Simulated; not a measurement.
# TlHgSe2, a composed functional: a self-consistent calculation at fixed positions

Program: an electronic-structure code (development build), plane waves with its own PAW datasets. The cell is a known structure type with other elements put in, at an estimated volume. It was generated, and needn't be a real material.

## Input

Lengths are in Å, energies in eV and positions fractional. Keys for the starting density, mixing and convergence are left out.

```yaml
crystal:
  lattice:
    - [2.063593, 3.574244, 0.0]
    - [-2.063593, 3.574244, 0.0]
    - [0.0, -2.382829, 7.331682]
  atoms:
    - { symbol: Tl, position: [0.5, 0.5, 0.5] }
    - { symbol: Hg, position: [0.0, 0.0, 0.0] }
    - { symbol: Se, position: [0.2624, 0.2624, 0.7872] }
    - { symbol: Se, position: [0.7376, 0.7376, 0.2128] }
kpoints:
  mp_grid: { grid: [3, 3, 2], shift: [0, 0, 0] }
magnetization:
  spin_polarized: false
scf:
  occupations: { method: gaussian, width: 0.0347 }
hamiltonian:
  pseudopotentials: { kind: paw }
  xc: { preset: r2scan0, exx: 0.3 }
basis:
  ecutwfc: 500
```

## Result

The hybrid ran on the mesh above. Its free energy and density were then corrected to a 5×5×3 mesh, by adding the change that an r2SCAN run showed between the two meshes.

- Free energy: -36235.0568 eV per cell, -9058.7642 eV per atom (its zero depends on the PAW datasets)
- Valence electrons: 65
- k-points at the start of the run: 8
- Spin: not polarised

Electrons near each atom are the smooth valence density's integral over a sphere (radii in Å: Tl 1.40, Hg 1.40, Se 1.40). The spheres may overlap, only waves up to 11 Å⁻¹ are summed, and the values aren't ionic charges.

| Atom | Electrons |
|---|---|
| Tl 1 | 11.15 |
| Hg 2 | 18.45 |
| Se 3 | 14.91 |
| Se 4 | 14.91 |

Long-wave Fourier components of the smooth valence density, as its integral over the cell times exp(-iG·r), in electrons:

| h k l | d, Å | Re | Im |
|---|---|---|---|
| 0 0 1 | 7.332 | 13.7 | 0.00 |
| 0 0 2 | 3.666 | 0.77 | 0.00 |
| 0 1 0 | 3.528 | 4.14 | 0.00 |
| 1 0 0 | 3.528 | 4.14 | 0.00 |
| 1 1 -1 | 3.528 | 4.15 | 0.00 |
| 1 1 0 | 3.399 | -1.66 | 0.00 |
| 0 1 -1 | 3.399 | -1.69 | 0.00 |
| 1 0 -1 | 3.399 | -1.69 | 0.00 |
| 0 1 1 | 2.997 | 40.1 | 0.00 |
| 1 0 1 | 2.997 | 40.1 | 0.00 |
| 1 1 -2 | 2.997 | 40.1 | 0.00 |
| 0 1 -2 | 2.774 | -2.47 | 0.00 |
| 1 0 -2 | 2.774 | -2.47 | 0.00 |
| 1 1 1 | 2.774 | -2.45 | 0.00 |

This state isn't known to be the ground state.
